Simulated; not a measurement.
# K2Al2Se8, a composed functional: a self-consistent calculation at fixed positions

Program: an electronic-structure code (development build), plane waves with its own PAW datasets. The cell is a known structure type with other elements put in, at an estimated volume. It was generated, and needn't be a real material.

## Input

Lengths are in Å, energies in eV and positions fractional. Keys for the starting density, mixing and convergence are left out.

```yaml
crystal:
  lattice:
    - [5.997537, 0.0, 0.0]
    - [0.0, 5.997537, 0.0]
    - [0.0, 0.0, 7.321893]
  atoms:
    - { symbol: K, position: [0.0, 0.5, 0.5] }
    - { symbol: K, position: [0.5, 0.0, 0.5] }
    - { symbol: Al, position: [0.0, 0.0, 0.0] }
    - { symbol: Al, position: [0.5, 0.5, 0.0] }
    - { symbol: Se, position: [0.0, 0.0, 0.2843] }
    - { symbol: Se, position: [0.5, 0.5, 0.7157] }
    - { symbol: Se, position: [0.0, 0.0, 0.7157] }
    - { symbol: Se, position: [0.5, 0.5, 0.2843] }
    - { symbol: Se, position: [0.2986, 0.7986, 0.0] }
    - { symbol: Se, position: [0.2014, 0.2986, 0.0] }
    - { symbol: Se, position: [0.7014, 0.2014, 0.0] }
    - { symbol: Se, position: [0.7986, 0.7014, 0.0] }
kpoints:
  mp_grid: { grid: [3, 3, 3], shift: [0.0, 0.0, 0.5] }
magnetization:
  spin_polarized: false
scf:
  occupations: { method: fermi_dirac }
  lower_state_search: "off"
hamiltonian:
  pseudopotentials: { kind: paw }
  xc: { exchange: { rpw86: 0.52, slater: 0.48 }, correlation: lyp }
basis:
  ecutwfc: 420
```

## Result

- Free energy: -47497.2208 eV per cell, -3958.1017 eV per atom (its zero depends on the PAW datasets)
- Energy extrapolated to zero smearing: -47497.0876 eV per cell
- Valence electrons: 152
- k-points at the start of the run: 6
- Spin: not polarised

Electrons near each atom are the smooth valence density's integral over a sphere (radii in Å: K 1.40, Al 1.40, Se 1.40). The spheres may overlap, only waves up to 11 Å⁻¹ are summed, and the values aren't ionic charges.

| Atom | Electrons |
|---|---|
| K 1 | 7.82 |
| K 2 | 7.82 |
| Al 3 | 4.42 |
| Al 4 | 4.42 |
| Se 5 | 15.17 |
| Se 6 | 15.17 |
| Se 7 | 15.17 |
| Se 8 | 15.17 |
| Se 9 | 15.29 |
| Se 10 | 15.29 |
| Se 11 | 15.29 |
| Se 12 | 15.29 |

Long-wave Fourier components of the smooth valence density, as its integral over the cell times exp(-iG·r), in electrons:

| h k l | d, Å | Re | Im |
|---|---|---|---|
| 0 0 1 | 7.322 | 35.4 | 0.00 |
| 1 1 0 | 4.241 | 37.3 | 0.00 |
| 1 -1 0 | 4.241 | 37.3 | 0.00 |
| 1 1 1 | 3.670 | -0.97 | 0.00 |
| 1 1 -1 | 3.670 | -0.97 | 0.00 |
| 1 -1 1 | 3.670 | -0.97 | 0.00 |
| 1 -1 -1 | 3.670 | -0.97 | 0.00 |
| 0 0 2 | 3.661 | 18.1 | 0.00 |
| 0 2 0 | 2.999 | 19.2 | 0.00 |
| 2 0 0 | 2.999 | 19.2 | 0.00 |
| 0 2 1 | 2.775 | -51.1 | 0.00 |
| 0 2 -1 | 2.775 | -51.1 | 0.00 |
| 2 0 1 | 2.775 | -51.1 | 0.00 |
| 2 0 -1 | 2.775 | -51.1 | 0.00 |

This state isn't known to be the ground state.
